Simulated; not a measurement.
# UO2, PBE +U with spin-orbit coupling: a self-consistent calculation at fixed positions

Program: an electronic-structure code (development build), plane waves with its own PAW datasets. The cell is a known structure type with other elements put in, at an estimated volume. It was generated, and needn't be a real material.

## Input

Lengths are in Å, energies in eV and positions fractional. Keys for the starting density, mixing and convergence are left out.

```yaml
crystal:
  lattice:
    - [0.0, 2.76086701, 2.76086701]
    - [2.76086701, 0.0, 2.76086701]
    - [2.76086701, 2.76086701, 0.0]
  atoms:
    - { symbol: U, position: [0.0, 0.0, 0.0] }
    - { symbol: O, position: [0.25, 0.25, 0.25] }
    - { symbol: O, position: [0.75, 0.75, 0.75] }
kpoints:
  mp_grid: { grid: [6, 6, 6], shift: [0.0, 0.0, 0.0] }
magnetization:
  noncollinear: true
  spin_orbit: true
scf:
  occupations: { method: fermi_dirac, width: 0.0676 }
hamiltonian:
  pseudopotentials: { kind: paw_fr }
  xc: pbe
  hubbard:
    projectors: all-electron-ortho-atomic
    sites: [{ species: U, l: f, u_eff: 7.48 }]
basis:
  ecutwfc: 420
```

## Result

- Free energy: -15312.1532 eV per cell, -5104.0511 eV per atom (its zero depends on the PAW datasets)
- Energy extrapolated to zero smearing: -15312.1532 eV per cell
- Valence electrons: 26
- k-points at the start of the run: 112 (the crystal's symmetry wasn't imposed)
- Spin: spinor wavefunctions, with every site's spin moment under 0.01 μB

Electrons near each atom are the smooth valence density's integral over a sphere (radii in Å: U 1.40, O 0.95). The spheres may overlap, only waves up to 11 Å⁻¹ are summed, and the values aren't ionic charges.

| Atom | Electrons |
|---|---|
| U 1 | 10.74 |
| O 2 | 5.76 |
| O 3 | 5.76 |

Eigenvalues of the Hubbard occupation matrices (spin and orbital together):

- U 1 5f: 0.02 0.02 0.02 0.02 0.03 0.03 0.03 0.03 0.03 0.03 0.09 0.09 1.00 1.00

Long-wave Fourier components of the smooth valence density, as the integral over the cell of the density times exp(-iG·r), in electrons:

| h k l | d, Å | Re | Im |
|---|---|---|---|
| 0 0 1 | 3.188 | 6.01 | 0.00 |
| 0 1 0 | 3.188 | 5.99 | 0.00 |
| 1 0 0 | 3.188 | 5.99 | 0.00 |
| 1 1 1 | 3.188 | 5.99 | 0.00 |
| 0 1 1 | 2.761 | -3.93 | 0.00 |
| 1 0 1 | 2.761 | -3.93 | 0.00 |
| 1 1 0 | 2.761 | -3.93 | 0.00 |
| 1 2 1 | 1.952 | 7.79 | 0.00 |
| 2 1 1 | 1.952 | 7.79 | 0.00 |
| 0 1 -1 | 1.952 | 7.77 | 0.00 |
| 1 0 -1 | 1.952 | 7.77 | 0.00 |
| 1 1 2 | 1.952 | 7.77 | 0.00 |
| 1 -1 0 | 1.952 | 7.79 | 0.00 |
| 1 1 -1 | 1.665 | 0.86 | 0.00 |

A later search on this cell and these settings reached a state 233 meV per atom lower, so the state above isn't the ground state. An open f shell has many self-consistent states, and a run often ends in a higher one.
